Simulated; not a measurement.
# GaRu, r2SCAN: a self-consistent calculation at fixed positions

Program: an electronic-structure code (development build), plane waves with its own PAW datasets. The cell is a known structure type with other elements put in, at an estimated volume. It was generated, and needn't be a real material.

## Input

Lengths are in Å, energies in eV and positions fractional. Keys for the starting density, mixing and convergence are left out.

```yaml
crystal:
  lattice:
    - [3.00078498, 0.0, 0.0]
    - [0.0, 3.00078498, 0.0]
    - [0.0, 0.0, 3.00078498]
  atoms:
    - { symbol: Ga, position: [0.5, 0.5, 0.5] }
    - { symbol: Ru, position: [0.0, 0.0, 0.0] }
kpoints:
  mp_grid: { grid: [6, 6, 6], shift: [0.0, 0.0, 0.0] }
magnetization:
  spin_polarized: false
scf:
  occupations: { method: cold, width: 0.1714 }
  lower_state_search: "off"
hamiltonian:
  pseudopotentials: { kind: paw }
  xc: r2scan
basis:
  ecutwfc: 500
```

## Result

- Free energy: -9681.6157 eV per cell, -4840.8078 eV per atom (its zero depends on the PAW datasets)
- Energy extrapolated to zero smearing: -9681.6156 eV per cell
- Valence electrons: 29
- k-points at the start of the run: 20
- Spin: not polarised

Electrons near each atom are the smooth valence density's integral over a sphere (radii in Å: Ga 1.40, Ru 1.40). The spheres may overlap, only waves up to 11 Å⁻¹ are summed, and the values aren't ionic charges.

| Atom | Electrons |
|---|---|
| Ga 1 | 12.53 |
| Ru 2 | 15.44 |

Long-wave Fourier components of the smooth valence density, as its integral over the cell times exp(-iG·r), in electrons:

| h k l | d, Å | Re | Im |
|---|---|---|---|
| 0 0 1 | 3.001 | 0.62 | 0.00 |
| 0 1 0 | 3.001 | 0.62 | 0.00 |
| 1 0 0 | 3.001 | 0.62 | 0.00 |
| 0 1 1 | 2.122 | 13.6 | 0.00 |
| 0 1 -1 | 2.122 | 13.6 | 0.00 |
| 1 0 1 | 2.122 | 13.6 | 0.00 |
| 1 0 -1 | 2.122 | 13.6 | 0.00 |
| 1 1 0 | 2.122 | 13.6 | 0.00 |
| 1 -1 0 | 2.122 | 13.6 | 0.00 |
| 1 1 1 | 1.732 | -1.75 | 0.00 |
| 1 1 -1 | 1.732 | -1.75 | 0.00 |
| 1 -1 1 | 1.732 | -1.75 | 0.00 |
| 1 -1 -1 | 1.732 | -1.75 | 0.00 |
| 0 0 2 | 1.500 | 8.47 | 0.00 |

This state isn't known to be the ground state.
